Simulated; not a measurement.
# INaO4, HSE06: a self-consistent calculation at fixed positions

Program: an electronic-structure code (development build), plane waves with its own PAW datasets. The cell is a known structure type with other elements put in, at an estimated volume. It was generated, and needn't be a real material.

## Input

Lengths are in Å, energies in eV and positions fractional. Keys for the starting density, mixing and convergence are left out.

```yaml
crystal:
  lattice:
    - [0.0, 5.31506, 0.0]
    - [5.31506, 0.0, 0.0]
    - [2.65753, 2.65753, -4.083955]
  atoms:
    - { symbol: I, position: [0.0, 0.0, 0.0] }
    - { symbol: Na, position: [0.75, 0.25, 0.5] }
    - { symbol: O, position: [0.364, 0.002, 0.74] }
    - { symbol: O, position: [0.998, 0.104, 0.26] }
    - { symbol: O, position: [0.896, 0.258, 0.74] }
    - { symbol: O, position: [0.742, 0.636, 0.26] }
kpoints:
  mp_grid: { grid: [2, 2, 3], shift: [0, 0, 0] }
magnetization:
  spin_polarized: false
scf:
  occupations: { method: fermi_dirac }
hamiltonian:
  pseudopotentials: { kind: paw }
  xc: hse06
basis:
  ecutwfc: 420
```

## Result

The hybrid ran on the mesh above. Its free energy and density were then corrected to a 4×4×5 mesh, by adding the change that a PBE run showed between the two meshes.

- Free energy: -11263.6354 eV per cell, -1877.2726 eV per atom (its zero depends on the PAW datasets)
- Valence electrons: 50
- k-points at the start of the run: 8
- Spin: not polarised

Electrons near each atom are the smooth valence density's integral over a sphere (radii in Å: I 1.40, Na 1.40, O 0.95). The spheres may overlap, only waves up to 11 Å⁻¹ are summed, and the values aren't ionic charges.

| Atom | Electrons |
|---|---|
| I 1 | 16.80 |
| Na 2 | 10.09 |
| O 3 | 5.80 |
| O 4 | 5.80 |
| O 5 | 5.80 |
| O 6 | 5.80 |

Long-wave Fourier components of the smooth valence density, as its integral over the cell times exp(-iG·r), in electrons:

| h k l | d, Å | Re | Im |
|---|---|---|---|
| 0 1 0 | 4.455 | 18.3 | -12.2 |
| 0 1 1 | 4.455 | 18.3 | 12.2 |
| 1 0 0 | 4.455 | 18.3 | 12.2 |
| 1 0 1 | 4.455 | 18.3 | -12.2 |
| 0 0 1 | 4.084 | 3.24 | 0.00 |
| 1 1 1 | 3.758 | 5.57 | 0.00 |
| 1 -1 0 | 3.758 | 5.57 | 0.00 |
| 1 1 0 | 2.765 | 15.4 | -12.3 |
| 1 1 2 | 2.765 | 15.4 | 12.3 |
| 1 -1 1 | 2.765 | 15.4 | -12.3 |
| 1 -1 -1 | 2.765 | 15.4 | 12.3 |
| 0 2 1 | 2.658 | 6.88 | 0.00 |
| 2 0 1 | 2.658 | 6.88 | 0.00 |
| 0 1 2 | 2.423 | 3.37 | -3.08 |

This state isn't known to be the ground state.
